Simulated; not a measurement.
# NBa2H, Hartree-Fock: a self-consistent calculation at fixed positions

Program: an electronic-structure code (development build), plane waves with its own PAW datasets. The cell is strained, with displaced atoms. It was generated, and needn't be a real material.

## Input

Lengths are in Å, energies in eV and positions fractional. Keys for the starting density, mixing and convergence are left out.

```yaml
crystal:
  lattice:
    - [3.745983, -0.046255, 0.073658]
    - [-1.91305, 3.594888, -0.082336]
    - [0.151682, -2.470328, 6.917799]
  atoms:
    - { symbol: "N", position: [0.488016, 0.999096, 0.498082] }
    - { symbol: Ba, position: [0.241423, 0.493982, 0.721053] }
    - { symbol: Ba, position: [0.755057, 0.503898, 0.280773] }
    - { symbol: H, position: [0.005018, 0.005992, 0.00065] }
kpoints:
  mp_grid: { grid: [4, 3, 2], shift: [0, 0, 0] }
magnetization:
  spin_polarized: false
scf:
  occupations: { method: gaussian, width: 0.081 }
hamiltonian:
  pseudopotentials: { kind: paw }
  xc: hf
basis:
  ecutwfc: 420
```

## Result

The hybrid ran on the mesh above. Its free energy and density were then corrected to a 6×5×3 mesh, by adding the change that a PBE run showed between the two meshes.

- Free energy: -12158.3153 eV per cell, -3039.5788 eV per atom (its zero depends on the PAW datasets)
- Valence electrons: 26
- k-points at the start of the run: 14
- Spin: not polarised

Electrons near each atom are the smooth valence density's integral over a sphere (radii in Å: N 1.02, Ba 1.40, H 0.66). The spheres may overlap, only waves up to 11 Å⁻¹ are summed, and the values aren't ionic charges.

| Atom | Electrons |
|---|---|
| N 1 | 4.82 |
| Ba 2 | 7.38 |
| Ba 3 | 7.38 |
| H 4 | 0.65 |

Long-wave Fourier components of the smooth valence density, as its integral over the cell times exp(-iG·r), in electrons:

| h k l | d, Å | Re | Im |
|---|---|---|---|
| 0 0 1 | 6.882 | -6.99 | -0.06 |
| 0 1 -1 | 3.533 | -1.85 | 0.01 |
| 0 0 2 | 3.441 | -2.93 | 0.18 |
| 0 1 0 | 3.348 | -3.21 | -0.07 |
| 1 -1 0 | 3.280 | -3.18 | -0.28 |
| 1 0 0 | 3.255 | -2.72 | -0.33 |
| 1 -1 1 | 3.227 | -2.79 | 0.33 |
| 1 0 -1 | 3.111 | -2.59 | 0.09 |
| 0 1 -2 | 2.971 | 11.0 | 0.02 |
| 1 0 1 | 2.798 | 10.2 | 0.31 |
| 1 -1 -1 | 2.752 | 9.95 | 0.27 |
| 0 1 1 | 2.668 | -1.39 | -0.08 |
| 1 -1 2 | 2.659 | -0.47 | -0.30 |
| 1 0 -2 | 2.544 | -0.80 | -0.14 |

This state isn't known to be the ground state.
